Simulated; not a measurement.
# Be2Rh6, r2SCAN: a self-consistent calculation at fixed positions

Program: an electronic-structure code (development build), plane waves with its own PAW datasets. The cell is a known structure type with other elements put in, at an estimated volume. It was generated, and needn't be a real material.

## Input

Lengths are in Å, energies in eV and positions fractional. Keys for the starting density, mixing and convergence are left out.

```yaml
crystal:
  lattice:
    - [2.56372, 4.440489, 0.0]
    - [-2.56372, 4.440489, 0.0]
    - [0.0, 0.0, 4.088043]
  atoms:
    - { symbol: Be, position: [0.3333, 0.3334, 0.25] }
    - { symbol: Be, position: [0.6666, 0.6667, 0.75] }
    - { symbol: Rh, position: [0.833, 0.833, 0.25] }
    - { symbol: Rh, position: [0.167, 0.666, 0.75] }
    - { symbol: Rh, position: [0.334, 0.833, 0.25] }
    - { symbol: Rh, position: [0.167, 0.167, 0.75] }
    - { symbol: Rh, position: [0.833, 0.334, 0.25] }
    - { symbol: Rh, position: [0.666, 0.167, 0.75] }
kpoints:
  mp_grid: { grid: [4, 4, 5], shift: [0.0, 0.0, 0.5] }
magnetization:
  spin_polarized: false
scf:
  occupations: { method: fermi_dirac, width: 0.108 }
  lower_state_search: "off"
hamiltonian:
  pseudopotentials: { kind: paw }
  xc: r2scan
basis:
  ecutwfc: 500
```

## Result

- Free energy: -38678.6082 eV per cell, -4834.8260 eV per atom (its zero depends on the PAW datasets)
- Energy extrapolated to zero smearing: -38678.4539 eV per cell
- Valence electrons: 106
- k-points at the start of the run: 21
- Spin: not polarised

Electrons near each atom are the smooth valence density's integral over a sphere (radii in Å: Be 1.31, Rh 1.40). The spheres may overlap, only waves up to 11 Å⁻¹ are summed, and the values aren't ionic charges.

| Atom | Electrons |
|---|---|
| Be 1 | 2.22 |
| Be 2 | 2.22 |
| Rh 3 | 16.78 |
| Rh 4 | 16.78 |
| Rh 5 | 16.78 |
| Rh 6 | 16.78 |
| Rh 7 | 16.78 |
| Rh 8 | 16.78 |

Long-wave Fourier components of the smooth valence density, as its integral over the cell times exp(-iG·r), in electrons:

| h k l | d, Å | Re | Im |
|---|---|---|---|
| 0 1 0 | 4.441 | 12.2 | 0.00 |
| 1 0 0 | 4.441 | 12.2 | 0.00 |
| 1 1 0 | 4.441 | 12.2 | 0.00 |
| 0 1 1 | 3.008 | 17.7 | 0.00 |
| 0 1 -1 | 3.008 | -17.7 | 0.00 |
| 1 0 1 | 3.008 | 17.7 | 0.00 |
| 1 0 -1 | 3.008 | -17.7 | 0.00 |
| 1 1 1 | 3.008 | -17.7 | 0.00 |
| 1 1 -1 | 3.008 | 17.7 | 0.00 |
| 1 -1 0 | 2.564 | -17.8 | 0.00 |
| 1 2 0 | 2.564 | -17.8 | 0.00 |
| 2 1 0 | 2.564 | -17.8 | 0.00 |
| 0 2 0 | 2.220 | -23.3 | 0.00 |
| 2 0 0 | 2.220 | -23.3 | 0.00 |

This state isn't known to be the ground state.
